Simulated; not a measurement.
# Ru, PBE: a self-consistent calculation at fixed positions

Program: an electronic-structure code (development build), plane waves with its own PAW datasets. The cell is a known structure type with other elements put in, then strained and with its atoms displaced. It was generated, and needn't be a real material.

## Input

Lengths are in Å, energies in eV and positions fractional. Keys for the starting density, mixing and convergence are left out.

```yaml
crystal:
  lattice:
    - [-1.351402, 1.346445, 1.342168]
    - [1.370903, -1.391236, 1.40646]
    - [1.37236, 1.412194, -1.386959]
  atoms:
    - { symbol: Ru, position: [0.033534, 0.081274, 0.02753] }
kpoints:
  mp_grid: { grid: [9, 9, 9], shift: [0.0, 0.0, 0.0] }
magnetization:
  spin_polarized: false
scf:
  occupations: { method: fermi_dirac, width: 0.1276 }
  lower_state_search: "off"
hamiltonian:
  pseudopotentials: { kind: paw }
  xc: pbe
basis:
  ecutwfc: 420
```

## Result

- Free energy: -5876.4146 eV per cell, -5876.4146 eV per atom (its zero depends on the PAW datasets)
- Energy extrapolated to zero smearing: -5876.3795 eV per cell
- Valence electrons: 16
- k-points at the start of the run: 365
- Spin: not polarised

Electrons near each atom are the smooth valence density's integral over a sphere (radii in Å: Ru 1.40). The spheres may overlap, only waves up to 11 Å⁻¹ are summed, and the values aren't ionic charges.

| Atom | Electrons |
|---|---|
| Ru 1 | 16.67 |

Long-wave Fourier components of the smooth valence density, as its integral over the cell times exp(-iG·r), in electrons:

| h k l | d, Å | Re | Im |
|---|---|---|---|
| 0 1 -1 | 1.979 | 5.35 | -1.88 |
| 0 0 1 | 1.960 | 5.49 | -0.96 |
| 0 1 0 | 1.955 | 4.84 | -2.71 |
| 1 -1 0 | 1.930 | 5.18 | 1.60 |
| 1 0 -1 | 1.927 | 5.41 | -0.20 |
| 1 0 0 | 1.915 | 5.23 | -1.12 |
| 1 -1 1 | 1.379 | 2.37 | 0.30 |
| 1 1 -1 | 1.374 | 2.01 | -1.23 |
| 1 -1 -1 | 1.371 | 2.09 | 1.07 |
| 0 1 -2 | 1.140 | 1.08 | -0.18 |
| 0 2 -1 | 1.137 | 0.71 | -0.81 |
| 1 -2 1 | 1.133 | 0.85 | 0.63 |
| 1 1 -2 | 1.132 | 0.97 | -0.38 |
| 1 0 -2 | 1.127 | 1.02 | 0.14 |

This state isn't known to be the ground state.
